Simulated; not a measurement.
# Al2Ag2Te4, a composed functional: a self-consistent calculation at fixed positions

Program: an electronic-structure code (development build), plane waves with its own PAW datasets. The cell is strained, with displaced atoms. It was generated, and needn't be a real material.

## Input

Lengths are in Å, energies in eV and positions fractional. Keys for the starting density, mixing and convergence are left out.

```yaml
crystal:
  lattice:
    - [0.069018, 6.3326, 0.121352]
    - [6.053579, 0.069018, -0.119618]
    - [3.173678, 3.086801, -5.685185]
  atoms:
    - { symbol: Al, position: [0.467922, 0.52704, 0.966481] }
    - { symbol: Al, position: [0.264417, 0.727548, 0.47144] }
    - { symbol: Ag, position: [0.008283, 0.998199, 0.011602] }
    - { symbol: Ag, position: [0.735743, 0.284323, 0.508051] }
    - { symbol: Te, position: [0.349748, 0.414778, 0.754155] }
    - { symbol: Te, position: [0.621207, 0.118849, 0.260919] }
    - { symbol: Te, position: [0.870427, 0.875145, 0.805445] }
    - { symbol: Te, position: [0.17104, 0.674333, 0.228324] }
kpoints:
  mp_grid: { grid: [2, 2, 2], shift: [0, 0, 0] }
magnetization:
  spin_polarized: false
scf:
  occupations: { method: fermi_dirac, width: 0.1229 }
hamiltonian:
  pseudopotentials: { kind: paw }
  xc:
    exchange: pbe
    correlation: pbe
    exx: { coeff: 0.219, omega: 0.154 }
basis:
  ecutwfc: 420
```

## Result

The hybrid ran on the mesh above. Its free energy and density were then corrected to a 3×4×3 mesh, by adding the change that a PBE run showed between the two meshes.

- Free energy: -44197.1703 eV per cell, -5524.6463 eV per atom (its zero depends on the PAW datasets)
- Valence electrons: 108
- k-points at the start of the run: 8
- Spin: not polarised

Electrons near each atom are the smooth valence density's integral over a sphere (radii in Å: Al 1.40, Ag 1.40, Te 1.40). The spheres may overlap, only waves up to 11 Å⁻¹ are summed, and the values aren't ionic charges.

| Atom | Electrons |
|---|---|
| Al 1 | 2.20 |
| Al 2 | 2.53 |
| Ag 3 | 18.54 |
| Ag 4 | 18.08 |
| Te 5 | 14.53 |
| Te 6 | 14.21 |
| Te 7 | 14.27 |
| Te 8 | 14.57 |

Long-wave Fourier components of the smooth valence density, as the integral over the cell of the density times exp(-iG·r), in electrons:

| h k l | d, Å | Re | Im |
|---|---|---|---|
| 0 0 1 | 5.679 | 5.77 | -0.98 |
| 1 0 0 | 5.624 | 11.3 | 10.1 |
| 1 0 1 | 5.436 | 19.0 | -12.6 |
| 0 1 1 | 5.430 | 21.7 | 12.3 |
| 0 1 0 | 5.252 | 12.8 | -8.59 |
| 1 1 1 | 4.425 | -0.54 | 0.75 |
| 1 -1 0 | 4.322 | -0.44 | 0.19 |
| 1 -1 -1 | 3.536 | 36.5 | -36.2 |
| 1 1 2 | 3.493 | 16.4 | -44.7 |
| 1 1 0 | 3.488 | 35.3 | 38.3 |
| 1 -1 1 | 3.350 | 26.5 | 41.6 |
| 1 0 -1 | 3.308 | 18.9 | -15.0 |
| 0 1 2 | 3.269 | 7.60 | -10.0 |
| 1 0 2 | 3.193 | 8.50 | 15.7 |

This state isn't known to be the ground state.
